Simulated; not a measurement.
# Ni4Sm2P4, PBE: a self-consistent calculation at fixed positions

Program: an electronic-structure code (development build), plane waves with its own PAW datasets. The cell is strained, with displaced atoms. It was generated, and needn't be a real material.

## Input

Lengths are in Å, energies in eV and positions fractional. Keys for the starting density, mixing and convergence are left out.

```yaml
crystal:
  lattice:
    - [-2.028527, 2.023349, 4.856128]
    - [4.050452, -0.002113, -0.001871]
    - [2.024301, 6.068413, -4.857209]
  atoms:
    - { symbol: Ni, position: [0.112545, 0.272751, 0.615808] }
    - { symbol: Ni, position: [0.596259, 0.249493, 0.11013] }
    - { symbol: Ni, position: [0.407787, 0.748182, 0.884149] }
    - { symbol: Ni, position: [0.91228, 0.768435, 0.397977] }
    - { symbol: Sm, position: [0.005128, 0.977027, 0.01082] }
    - { symbol: Sm, position: [0.494433, 0.967034, 0.509945] }
    - { symbol: P, position: [0.053204, 0.359534, 0.305917] }
    - { symbol: P, position: [0.531276, 0.331319, 0.806442] }
    - { symbol: P, position: [0.396582, 0.58193, 0.189138] }
    - { symbol: P, position: [0.931837, 0.587312, 0.686845] }
kpoints:
  mp_grid: { grid: [4, 5, 3], shift: [0.5, 0.5, 0.0] }
magnetization:
  spin_polarized: false
scf:
  occupations: { method: fermi_dirac }
  lower_state_search: "off"
hamiltonian:
  pseudopotentials: { kind: paw }
  xc: pbe
basis:
  ecutwfc: 420
```

## Result

- Free energy: -42870.9484 eV per cell, -4287.0948 eV per atom (its zero depends on the PAW datasets)
- Energy extrapolated to zero smearing: -42870.1353 eV per cell
- Valence electrons: 124
- k-points at the start of the run: 30
- Spin: not polarised

Electrons near each atom are the smooth valence density's integral over a sphere (radii in Å: Ni 1.38, Sm 1.40, P 1.39). The spheres may overlap, only waves up to 11 Å⁻¹ are summed, and the values aren't ionic charges.

| Atom | Electrons |
|---|---|
| Ni 1 | 17.98 |
| Ni 2 | 17.78 |
| Ni 3 | 17.91 |
| Ni 4 | 17.89 |
| Sm 5 | 13.73 |
| Sm 6 | 13.72 |
| P 7 | 4.88 |
| P 8 | 4.87 |
| P 9 | 4.77 |
| P 10 | 4.82 |

Long-wave Fourier components of the smooth valence density, as the integral over the cell of the density times exp(-iG·r), in electrons:

| h k l | d, Å | Re | Im |
|---|---|---|---|
| 0 0 1 | 7.470 | -0.59 | 1.52 |
| 1 0 0 | 5.054 | -0.49 | -3.68 |
| 1 0 -1 | 4.856 | -39.0 | 3.80 |
| 1 -1 -1 | 3.740 | 19.2 | -1.49 |
| 0 1 0 | 3.737 | 12.7 | 2.10 |
| 0 0 2 | 3.735 | 23.6 | -3.41 |
| 1 0 1 | 3.734 | -1.79 | -1.59 |
| 1 -1 0 | 3.562 | 0.14 | 1.32 |
| 0 1 1 | 3.559 | -0.25 | -4.18 |
| 1 0 -2 | 3.502 | 1.92 | 1.49 |
| 1 -1 -2 | 3.161 | 1.86 | -4.12 |
| 0 1 -1 | 3.161 | 0.92 | 0.34 |
| 1 -1 1 | 2.864 | -29.1 | -4.53 |
| 0 1 2 | 2.861 | -29.4 | 6.90 |

This state isn't known to be the ground state. Spin polarisation was switched off, and a magnetic state may lie much lower.
